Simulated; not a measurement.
# F6TlCs3, r2SCAN: a self-consistent calculation at fixed positions

Program: an electronic-structure code (development build), plane waves with its own PAW datasets. The cell is strained, with displaced atoms. It was generated, and needn't be a real material.

## Input

Lengths are in Å, energies in eV and positions fractional. Keys for the starting density, mixing and convergence are left out.

```yaml
crystal:
  lattice:
    - [0.058606, 6.791911, -0.091778]
    - [7.132807, 0.058606, -0.054432]
    - [3.634346, 3.490409, -5.004397]
  atoms:
    - { symbol: F, position: [0.016338, 0.296359, 0.986793] }
    - { symbol: F, position: [0.281413, 0.988305, 0.005759] }
    - { symbol: F, position: [0.002393, 0.713319, 0.993812] }
    - { symbol: F, position: [0.712919, 0.011616, 0.994767] }
    - { symbol: Tl, position: [0.998014, 0.975801, 0.009052] }
    - { symbol: F, position: [0.209946, 0.199679, 0.591544] }
    - { symbol: F, position: [0.81376, 0.776791, 0.413048] }
    - { symbol: Cs, position: [0.499223, 0.52148, 0.997533] }
    - { symbol: Cs, position: [0.73607, 0.251537, 0.501287] }
    - { symbol: Cs, position: [0.252915, 0.74142, 0.496162] }
kpoints:
  mp_grid: { grid: [3, 3, 4], shift: [0.5, 0.0, 0.5] }
magnetization:
  spin_polarized: false
scf:
  occupations: { method: methfessel_paxton, width: 0.2113 }
  lower_state_search: "off"
hamiltonian:
  pseudopotentials: { kind: paw }
  xc: r2scan
basis:
  ecutwfc: 500
```

## Result

- Free energy: -33381.4902 eV per cell, -3338.1490 eV per atom (its zero depends on the PAW datasets)
- Energy extrapolated to zero smearing: -33381.4902 eV per cell
- Valence electrons: 82
- k-points at the start of the run: 18
- Spin: not polarised

Electrons near each atom are the smooth valence density's integral over a sphere (radii in Å: F 0.96, Tl 1.40, Cs 1.40). The spheres may overlap, only waves up to 11 Å⁻¹ are summed, and the values aren't ionic charges.

| Atom | Electrons |
|---|---|
| F 1 | 6.72 |
| F 2 | 6.81 |
| F 3 | 6.80 |
| F 4 | 6.77 |
| Tl 5 | 12.04 |
| F 6 | 6.75 |
| F 7 | 6.77 |
| Cs 8 | 6.67 |
| Cs 9 | 6.69 |
| Cs 10 | 6.70 |

Long-wave Fourier components of the smooth valence density, as its integral over the cell times exp(-iG·r), in electrons:

| h k l | d, Å | Re | Im |
|---|---|---|---|
| 0 1 1 | 5.820 | 19.2 | 1.85 |
| 0 1 0 | 5.737 | 16.8 | 2.68 |
| 1 0 1 | 5.662 | 17.8 | -0.83 |
| 1 0 0 | 5.524 | 18.3 | -1.11 |
| 1 1 1 | 4.958 | 11.0 | -0.53 |
| 0 0 1 | 4.929 | 19.1 | 0.40 |
| 1 -1 0 | 4.877 | 10.2 | -2.56 |
| 0 2 1 | 3.566 | 33.1 | 2.96 |
| 1 1 2 | 3.549 | 4.00 | 0.73 |
| 1 -1 1 | 3.482 | 2.16 | 0.87 |
| 1 -1 -1 | 3.452 | 4.45 | 1.33 |
| 1 1 0 | 3.445 | 3.80 | 1.46 |
| 2 0 1 | 3.395 | 31.9 | -2.52 |
| 1 2 2 | 3.048 | -4.29 | 2.23 |

This state isn't known to be the ground state.
